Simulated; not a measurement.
# Ir4Er2, PBE +U: a self-consistent calculation at fixed positions

Program: an electronic-structure code (development build), plane waves with its own PAW datasets. The cell is strained, with displaced atoms. It was generated, and needn't be a real material.

## Input

Lengths are in Å, energies in eV and positions fractional. Keys for the starting density, mixing and convergence are left out.

```yaml
crystal:
  lattice:
    - [-0.010143, 3.730213, 3.870725]
    - [3.855317, -0.141046, 4.001628]
    - [3.737219, 3.743019, -0.022949]
  atoms:
    - { symbol: Ir, position: [0.619461, 0.626661, 0.638683] }
    - { symbol: Ir, position: [0.12339, 0.623982, 0.619177] }
    - { symbol: Ir, position: [0.627343, 0.63235, 0.121599] }
    - { symbol: Ir, position: [0.626057, 0.127042, 0.623534] }
    - { symbol: Er, position: [0.996801, 0.010795, 0.993454] }
    - { symbol: Er, position: [0.241737, 0.254181, 0.247513] }
kpoints:
  mp_grid: { grid: [4, 4, 4], shift: [0.0, 0.0, 0.0] }
magnetization:
  spin_polarized: true
scf:
  occupations: { method: fermi_dirac, width: 0.0987 }
hamiltonian:
  pseudopotentials: { kind: paw }
  xc: pbe
  hubbard:
    projectors: all-electron-ortho-atomic
    sites: [{ species: Er, l: f, u: 5.81, j: 0.84 }]
basis:
  ecutwfc: 420
```

## Result

- Free energy: -71920.9381 eV per cell, -11986.8230 eV per atom (its zero depends on the PAW datasets)
- Energy extrapolated to zero smearing: -71920.8611 eV per cell
- Valence electrons: 112
- k-points at the start of the run: 36
- Spin: collinear
- Total spin moment of the cell: about 6.0 μB

Electrons near each atom are the smooth valence density's integral over a sphere (radii in Å: Ir 1.40, Er 1.40). The spheres may overlap, only waves up to 11 Å⁻¹ are summed, and the values aren't ionic charges. The spin moments are the program's own, from other spheres that don't overlap.

| Atom | Electrons | Spin moment, μB |
|---|---|---|
| Ir 1 | 16.01 | -0.03 |
| Ir 2 | 16.00 | -0.03 |
| Ir 3 | 16.00 | -0.03 |
| Ir 4 | 15.95 | -0.03 |
| Er 5 | 19.82 | 3.03 |
| Er 6 | 19.82 | 3.03 |

Long-wave Fourier components of the smooth valence density, as its integral over the cell times exp(-iG·r), in electrons:

| h k l | d, Å | Re | Im |
|---|---|---|---|
| 0 1 0 | 4.596 | -1.28 | 0.27 |
| 0 0 1 | 4.410 | -0.17 | 2.29 |
| 1 0 0 | 4.396 | -0.14 | 1.37 |
| 1 1 1 | 4.376 | -1.15 | -1.74 |
| 1 1 0 | 3.944 | -0.43 | -1.18 |
| 1 0 1 | 3.803 | -1.22 | -0.12 |
| 0 1 1 | 3.799 | -0.30 | -0.18 |
| 0 1 -1 | 2.793 | 27.0 | -0.80 |
| 1 2 1 | 2.774 | 26.9 | -0.16 |
| 1 -1 0 | 2.733 | 26.6 | 2.83 |
| 1 0 -1 | 2.700 | 26.4 | 1.70 |
| 2 1 1 | 2.686 | 26.3 | 0.46 |
| 1 1 2 | 2.645 | 26.0 | 3.41 |
| 1 2 0 | 2.415 | 23.8 | 20.8 |

This state isn't known to be the ground state. An open f shell has many self-consistent states, and a run often ends in a higher one.
